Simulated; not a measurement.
# F2NCr, a composed functional: a self-consistent calculation at fixed positions

Program: an electronic-structure code (development build), plane waves with its own PAW datasets. The cell is a known structure type with other elements put in, at an estimated volume. It was generated, and needn't be a real material.

## Input

Lengths are in Å, energies in eV and positions fractional. Keys for the starting density, mixing and convergence are left out.

```yaml
crystal:
  lattice:
    - [3.005185, 0.0, 0.0]
    - [-1.502592, 2.602566, 0.0]
    - [0.0, -1.735041, 4.983126]
  atoms:
    - { symbol: F, position: [0.2416, 0.4832, 0.7248] }
    - { symbol: F, position: [0.7584, 0.5168, 0.2752] }
    - { symbol: "N", position: [0.0, 0.0, 0.0] }
    - { symbol: Cr, position: [0.5, 0.0, 0.5] }
kpoints:
  mp_grid: { grid: [7, 7, 4], shift: [0.0, 0.0, 0.0] }
magnetization:
  spin_polarized: false
scf:
  occupations: { method: fermi_dirac }
  lower_state_search: "off"
hamiltonian:
  pseudopotentials: { kind: paw }
  xc: { exchange: r2scan, correlation: pbe }
basis:
  ecutwfc: 500
```

## Result

- Free energy: -5377.1929 eV per cell, -1344.2982 eV per atom (its zero depends on the PAW datasets)
- Energy extrapolated to zero smearing: -5377.0590 eV per cell
- Valence electrons: 33
- k-points at the start of the run: 60
- Spin: not polarised

Electrons near each atom are the smooth valence density's integral over a sphere (radii in Å: F 0.96, N 1.02, Cr 1.40). The spheres may overlap, only waves up to 11 Å⁻¹ are summed, and the values aren't ionic charges.

| Atom | Electrons |
|---|---|
| F 1 | 6.76 |
| F 2 | 6.76 |
| N 3 | 4.18 |
| Cr 4 | 13.43 |

Long-wave Fourier components of the smooth valence density, as its integral over the cell times exp(-iG·r), in electrons:

| h k l | d, Å | Re | Im |
|---|---|---|---|
| 0 0 1 | 4.983 | -9.40 | 0.00 |
| 0 1 -1 | 2.564 | -5.02 | 0.00 |
| 1 -1 0 | 2.564 | -5.02 | 0.00 |
| 1 0 0 | 2.564 | -5.02 | 0.00 |
| 0 0 2 | 2.492 | 1.63 | 0.00 |
| 0 1 0 | 2.458 | 1.16 | 0.00 |
| 1 -1 1 | 2.458 | 1.16 | 0.00 |
| 1 0 -1 | 2.458 | 1.16 | 0.00 |
| 0 1 -2 | 2.136 | 17.6 | 0.00 |
| 1 -1 -1 | 2.136 | 17.6 | 0.00 |
| 1 0 1 | 2.136 | 17.6 | 0.00 |
| 0 1 1 | 1.963 | -2.67 | 0.00 |
| 1 0 -2 | 1.963 | -2.67 | 0.00 |
| 1 -1 2 | 1.963 | -2.67 | 0.00 |

This state isn't known to be the ground state.
